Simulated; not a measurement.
# Mo4Zr2, a composed functional: a self-consistent calculation at fixed positions

Program: an electronic-structure code (development build), plane waves with its own PAW datasets. The cell is a known structure type with other elements put in, at an estimated volume. It was generated, and needn't be a real material.

## Input

Lengths are in Å, energies in eV and positions fractional. Keys for the starting density, mixing and convergence are left out.

```yaml
crystal:
  lattice:
    - [0.0, 3.694675, 3.694675]
    - [3.694675, 0.0, 3.694675]
    - [3.694675, 3.694675, 0.0]
  atoms:
    - { symbol: Mo, position: [0.625, 0.625, 0.625] }
    - { symbol: Mo, position: [0.125, 0.625, 0.625] }
    - { symbol: Mo, position: [0.625, 0.625, 0.125] }
    - { symbol: Mo, position: [0.625, 0.125, 0.625] }
    - { symbol: Zr, position: [0.0, 0.0, 0.0] }
    - { symbol: Zr, position: [0.25, 0.25, 0.25] }
kpoints:
  mp_grid: { grid: [3, 3, 3], shift: [0, 0, 0] }
magnetization:
  spin_polarized: false
scf:
  occupations: { method: fermi_dirac }
hamiltonian:
  pseudopotentials: { kind: paw }
  xc:
    exchange: pbe
    correlation: pbe
    exx: [{ coeff: 0.206, omega: 1.091 }, { coeff: 0.087 }]
basis:
  ecutwfc: 420
```

## Result

The hybrid ran on the mesh above. Its free energy and density were then corrected to a 4×4×4 mesh, by adding the change that a PBE run showed between the two meshes.

- Free energy: -28201.6613 eV per cell, -4700.2769 eV per atom (its zero depends on the PAW datasets)
- Valence electrons: 80
- k-points at the start of the run: 4
- Spin: not polarised

Electrons near each atom are the smooth valence density's integral over a sphere (radii in Å: Mo 1.40, Zr 1.40). The spheres may overlap, only waves up to 11 Å⁻¹ are summed, and the values aren't ionic charges.

| Atom | Electrons |
|---|---|
| Mo 1 | 13.09 |
| Mo 2 | 13.09 |
| Mo 3 | 13.09 |
| Mo 4 | 13.09 |
| Zr 5 | 10.12 |
| Zr 6 | 10.12 |

Long-wave Fourier components of the smooth valence density, as its integral over the cell times exp(-iG·r), in electrons:

| h k l | d, Å | Re | Im |
|---|---|---|---|
| 1 1 1 | 4.266 | -6.30 | -6.30 |
| 0 1 0 | 4.266 | -6.30 | 6.30 |
| 1 0 0 | 4.266 | -6.30 | 6.30 |
| 0 0 1 | 4.266 | -6.30 | 6.30 |
| 0 1 -1 | 2.612 | 9.83 | 0.00 |
| 1 0 -1 | 2.612 | 9.83 | 0.00 |
| 1 1 2 | 2.612 | 9.83 | 0.00 |
| 1 2 1 | 2.612 | 9.83 | 0.00 |
| 1 -1 0 | 2.612 | 9.83 | 0.00 |
| 2 1 1 | 2.612 | 9.83 | 0.00 |
| 0 1 2 | 2.228 | 11.2 | 11.2 |
| 0 2 1 | 2.228 | 11.2 | 11.2 |
| 1 0 2 | 2.228 | 11.2 | 11.2 |
| 1 2 2 | 2.228 | 11.2 | -11.2 |

This state isn't known to be the ground state.
